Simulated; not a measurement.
# AgSb, PBE: a self-consistent calculation at fixed positions

Program: an electronic-structure code (development build), plane waves with its own PAW datasets. The cell is a known structure type with other elements put in, at an estimated volume. It was generated, and needn't be a real material.

## Input

Lengths are in Å, energies in eV and positions fractional. Keys for the starting density, mixing and convergence are left out.

```yaml
crystal:
  lattice:
    - [0.0, 2.870656, 2.870656]
    - [2.870656, 0.0, 2.870656]
    - [2.870656, 2.870656, 0.0]
  atoms:
    - { symbol: Ag, position: [0.0, 0.0, 0.0] }
    - { symbol: Sb, position: [0.5, 0.5, 0.5] }
kpoints:
  mp_grid: { grid: [5, 5, 5], shift: [0.0, 0.0, 0.0] }
magnetization:
  spin_polarized: false
scf:
  occupations: { method: fermi_dirac }
  lower_state_search: "off"
hamiltonian:
  pseudopotentials: { kind: paw }
  xc: pbe
basis:
  ecutwfc: 420
```

## Result

- Free energy: -14074.6989 eV per cell, -7037.3494 eV per atom (its zero depends on the PAW datasets)
- Energy extrapolated to zero smearing: -14074.6831 eV per cell
- Valence electrons: 34
- k-points at the start of the run: 10
- Spin: not polarised

Electrons near each atom are the smooth valence density's integral over a sphere (radii in Å: Ag 1.40, Sb 1.40). The spheres may overlap, only waves up to 11 Å⁻¹ are summed, and the values aren't ionic charges.

| Atom | Electrons |
|---|---|
| Ag 1 | 18.09 |
| Sb 2 | 13.02 |

Long-wave Fourier components of the smooth valence density, as its integral over the cell times exp(-iG·r), in electrons:

| h k l | d, Å | Re | Im |
|---|---|---|---|
| 0 1 0 | 3.315 | 3.93 | 0.00 |
| 1 0 0 | 3.315 | 3.93 | 0.00 |
| 1 1 1 | 3.315 | 3.93 | 0.00 |
| 0 0 1 | 3.315 | 3.93 | 0.00 |
| 0 1 1 | 2.871 | 20.7 | 0.00 |
| 1 0 1 | 2.871 | 20.7 | 0.00 |
| 1 1 0 | 2.871 | 20.7 | 0.00 |
| 1 -1 0 | 2.030 | 14.5 | 0.00 |
| 0 1 -1 | 2.030 | 14.5 | 0.00 |
| 1 0 -1 | 2.030 | 14.5 | 0.00 |
| 1 2 1 | 2.030 | 14.5 | 0.00 |
| 2 1 1 | 2.030 | 14.5 | 0.00 |
| 1 1 2 | 2.030 | 14.5 | 0.00 |
| 1 -1 1 | 1.731 | 1.81 | 0.00 |

This state isn't known to be the ground state.
